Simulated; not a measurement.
# V5Te4SiFe2, r2SCAN: a self-consistent calculation at fixed positions

Program: an electronic-structure code (development build), plane waves with its own PAW datasets. The cell is a stack of two films. It was generated, and needn't be a real material.

## Input

Lengths are in Å, energies in eV and positions fractional. Keys for the starting density, mixing and convergence are left out.

```yaml
crystal:
  lattice:
    - [3.969771, 0.017687, 0.006196]
    - [1.969568, -3.365902, 0.020049]
    - [0.02499, -0.078939, 16.030183]
  atoms:
    - { symbol: V, position: [0.714323, 0.804891, 0.335822] }
    - { symbol: V, position: [0.71079, 0.802363, 0.709452] }
    - { symbol: V, position: [0.80337, 0.738315, 0.137371] }
    - { symbol: V, position: [0.723658, 0.753856, 0.521289] }
    - { symbol: Te, position: [0.075843, 0.126184, 0.052313] }
    - { symbol: Te, position: [0.061511, 0.130177, 0.420201] }
    - { symbol: Te, position: [0.451564, 0.426681, 0.237343] }
    - { symbol: Te, position: [0.376832, 0.466495, 0.61207] }
    - { symbol: Si, position: [0.536339, 0.05824, 0.845115] }
    - { symbol: Fe, position: [0.213177, 0.693179, 0.784582] }
    - { symbol: Fe, position: [0.891684, 0.352801, 0.894892] }
    - { symbol: V, position: [0.207412, 0.698068, 0.932478] }
kpoints:
  mp_grid: { grid: [5, 5, 2], shift: [0.5, 0.0, 0.0] }
magnetization:
  spin_polarized: false
scf:
  occupations: { method: fermi_dirac }
  lower_state_search: "off"
hamiltonian:
  pseudopotentials: { kind: paw }
  xc: r2scan
basis:
  ecutwfc: 500
```

## Result

- Free energy: -52173.5939 eV per cell, -4347.7995 eV per atom (its zero depends on the PAW datasets)
- Energy extrapolated to zero smearing: -52173.3327 eV per cell
- Valence electrons: 165
- k-points at the start of the run: 26
- Spin: not polarised

Electrons near each atom are the smooth valence density's integral over a sphere (radii in Å: V 1.40, Te 1.40, Si 1.40, Fe 1.40). The spheres may overlap, only waves up to 11 Å⁻¹ are summed, and the values aren't ionic charges.

| Atom | Electrons |
|---|---|
| V 1 | 12.25 |
| V 2 | 12.41 |
| V 3 | 12.21 |
| V 4 | 12.17 |
| Te 5 | 14.45 |
| Te 6 | 14.37 |
| Te 7 | 14.32 |
| Te 8 | 14.36 |
| Si 9 | 3.95 |
| Fe 10 | 16.17 |
| Fe 11 | 16.33 |
| V 12 | 12.67 |

Long-wave Fourier components of the smooth valence density, as its integral over the cell times exp(-iG·r), in electrons:

| h k l | d, Å | Re | Im |
|---|---|---|---|
| 0 0 1 | 16.029 | 5.96 | 8.92 |
| 0 0 2 | 8.015 | -2.40 | 9.64 |
| 0 0 3 | 5.343 | -4.64 | 2.91 |
| 0 0 4 | 4.007 | -8.95 | 2.13 |
| 1 0 0 | 3.435 | 12.2 | 3.57 |
| 1 1 0 | 3.408 | 1.12 | -0.47 |
| 0 1 0 | 3.374 | -12.6 | 23.2 |
| 1 0 -1 | 3.361 | 6.86 | -13.0 |
| 1 0 1 | 3.357 | 32.4 | -6.98 |
| 1 1 1 | 3.339 | 8.60 | 2.25 |
| 1 1 -1 | 3.329 | 20.5 | -18.1 |
| 0 1 1 | 3.309 | -16.6 | -17.3 |
| 0 1 -1 | 3.296 | 8.79 | 4.51 |
| 0 0 5 | 3.206 | -7.61 | 5.16 |

This state isn't known to be the ground state.
